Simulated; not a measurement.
# Ni2Sc6C8, PBE: a self-consistent calculation at fixed positions

Program: an electronic-structure code (development build), plane waves with its own PAW datasets. The cell is a known structure type with other elements put in, at an estimated volume. It was generated, and needn't be a real material.

## Input

Lengths are in Å, energies in eV and positions fractional. Keys for the starting density, mixing and convergence are left out.

```yaml
crystal:
  lattice:
    - [5.599512, 0.0, 0.0]
    - [2.799756, -6.055472, 0.0]
    - [1.40403, 0.0, -5.425856]
  atoms:
    - { symbol: Ni, position: [0.2582, 0.0, 0.7405] }
    - { symbol: Ni, position: [0.7418, 0.0, 0.2595] }
    - { symbol: Sc, position: [0.7534, 0.0, 0.754] }
    - { symbol: Sc, position: [0.2466, 0.0, 0.246] }
    - { symbol: Sc, position: [0.18819, 0.62362, 0.0] }
    - { symbol: Sc, position: [0.81181, 0.37638, 0.0] }
    - { symbol: Sc, position: [0.31127, 0.37746, 0.5] }
    - { symbol: Sc, position: [0.68873, 0.62254, 0.5] }
    - { symbol: C, position: [0.542, 0.752, 0.9192] }
    - { symbol: C, position: [0.706, 0.752, 0.0808] }
    - { symbol: C, position: [0.458, 0.248, 0.0808] }
    - { symbol: C, position: [0.294, 0.248, 0.9192] }
    - { symbol: C, position: [0.2071, 0.753, 0.579] }
    - { symbol: C, position: [0.0399, 0.753, 0.421] }
    - { symbol: C, position: [0.7929, 0.247, 0.421] }
    - { symbol: C, position: [0.9601, 0.247, 0.579] }
kpoints:
  mp_grid: { grid: [4, 3, 4], shift: [0.5, 0.0, 0.5] }
magnetization:
  spin_polarized: false
scf:
  occupations: { method: fermi_dirac, width: 0.144 }
  lower_state_search: "off"
hamiltonian:
  pseudopotentials: { kind: paw }
  xc: pbe
basis:
  ecutwfc: 420
```

## Result

- Free energy: -26508.9447 eV per cell, -1656.8090 eV per atom (its zero depends on the PAW datasets)
- Energy extrapolated to zero smearing: -26508.7249 eV per cell
- Valence electrons: 134
- k-points at the start of the run: 24
- Spin: not polarised

Electrons near each atom are the smooth valence density's integral over a sphere (radii in Å: Ni 1.38, Sc 1.40, C 1.06). The spheres may overlap, only waves up to 11 Å⁻¹ are summed, and the values aren't ionic charges.

| Atom | Electrons |
|---|---|
| Ni 1 | 18.03 |
| Ni 2 | 18.03 |
| Sc 3 | 9.93 |
| Sc 4 | 9.93 |
| Sc 5 | 9.78 |
| Sc 6 | 9.78 |
| Sc 7 | 9.80 |
| Sc 8 | 9.80 |
| C 9 | 4.09 |
| C 10 | 4.09 |
| C 11 | 4.09 |
| C 12 | 4.09 |
| C 13 | 4.09 |
| C 14 | 4.09 |
| C 15 | 4.09 |
| C 16 | 4.09 |

Long-wave Fourier components of the smooth valence density, as the integral over the cell of the density times exp(-iG·r), in electrons:

| h k l | d, Å | Re | Im |
|---|---|---|---|
| 0 1 0 | 6.056 | 25.8 | 0.00 |
| 0 0 1 | 5.426 | -1.58 | 0.00 |
| 1 0 0 | 4.948 | -1.26 | 0.00 |
| 1 1 0 | 4.948 | -1.26 | 0.00 |
| 1 0 1 | 4.160 | 18.0 | 0.00 |
| 1 1 1 | 4.160 | 18.0 | 0.00 |
| 0 1 1 | 4.041 | -1.42 | 0.00 |
| 0 1 -1 | 4.041 | -1.42 | 0.00 |
| 1 0 -1 | 3.300 | -18.8 | 0.00 |
| 1 1 -1 | 3.300 | -18.8 | 0.00 |
| 1 2 0 | 3.238 | -1.12 | 0.00 |
| 1 -1 0 | 3.238 | -1.12 | 0.00 |
| 0 2 0 | 3.028 | 21.6 | 0.00 |
| 1 2 1 | 2.984 | -2.05 | 0.00 |

This state isn't known to be the ground state. Spin polarisation was switched off, and a magnetic state may lie much lower.
